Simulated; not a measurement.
# Se4Tl2Fe2, PBE with spin-orbit coupling: a self-consistent calculation at fixed positions

Program: an electronic-structure code (development build), plane waves with its own PAW datasets. The cell matches entry 1524708 of the Crystallography Open Database, at 1.021 times its volume per atom.

## Input

Lengths are in Å, energies in eV and positions fractional. Keys for the starting density, mixing and convergence are left out.

```yaml
crystal:
  lattice:
    - [0.0, 5.528459, 0.0]
    - [6.028437, -2.764229, 0.0]
    - [3.379751, 0.0, -6.312473]
  atoms:
    - { symbol: Se, position: [0.5357, 0.0714, 0.7101] }
    - { symbol: Se, position: [0.4643, 0.9286, 0.2899] }
    - { symbol: Tl, position: [0.1752, 0.3504, 0.3686] }
    - { symbol: Tl, position: [0.8248, 0.6496, 0.6314] }
    - { symbol: Fe, position: [0.2493, 0.0, 0.0] }
    - { symbol: Fe, position: [0.7507, 0.0, 0.0] }
    - { symbol: Se, position: [0.1783, 0.3566, 0.9093] }
    - { symbol: Se, position: [0.8217, 0.6434, 0.0907] }
kpoints:
  mp_grid: { grid: [4, 4, 3], shift: [0.0, 0.0, 0.0] }
magnetization:
  noncollinear: true
  spin_orbit: true
scf:
  occupations: { method: fermi_dirac }
hamiltonian:
  pseudopotentials: { kind: paw_fr }
  xc: pbe
basis:
  ecutwfc: 420
```

## Result

- Free energy: -53799.8293 eV per cell, -6724.9787 eV per atom (its zero depends on the PAW datasets)
- Energy extrapolated to zero smearing: -53799.7085 eV per cell
- Valence electrons: 122
- k-points at the start of the run: 17
- Spin: spinor wavefunctions, with every site's spin moment under 0.01 μB

Electrons near each atom are the smooth valence density's integral over a sphere (radii in Å: Se 1.40, Tl 1.40, Fe 1.40). The spheres may overlap, only waves up to 11 Å⁻¹ are summed, and the values aren't ionic charges.

| Atom | Electrons |
|---|---|
| Se 1 | 14.98 |
| Se 2 | 14.98 |
| Tl 3 | 11.13 |
| Tl 4 | 11.13 |
| Fe 5 | 15.77 |
| Fe 6 | 15.77 |
| Se 7 | 14.97 |
| Se 8 | 14.97 |

Long-wave Fourier components of the smooth valence density, as its integral over the cell times exp(-iG·r), in electrons:

| h k l | d, Å | Re | Im |
|---|---|---|---|
| 0 0 1 | 6.312 | 31.7 | 0.00 |
| 0 1 1 | 5.559 | 27.3 | 0.00 |
| 0 1 0 | 5.315 | 24.0 | 0.00 |
| 1 0 0 | 4.905 | -5.58 | 0.00 |
| 1 -1 0 | 4.905 | -5.58 | 0.00 |
| 1 0 1 | 4.360 | 5.21 | 0.00 |
| 1 -1 -1 | 4.360 | 5.21 | 0.00 |
| 0 1 2 | 3.546 | 25.4 | 0.00 |
| 1 0 -1 | 3.519 | 13.7 | 0.00 |
| 1 -1 1 | 3.519 | 13.7 | 0.00 |
| 0 1 -1 | 3.359 | 2.59 | 0.00 |
| 1 1 1 | 3.240 | -18.9 | 0.00 |
| 1 -2 -1 | 3.240 | -18.9 | 0.00 |
| 0 0 2 | 3.156 | 11.9 | 0.00 |

This state isn't known to be the ground state.
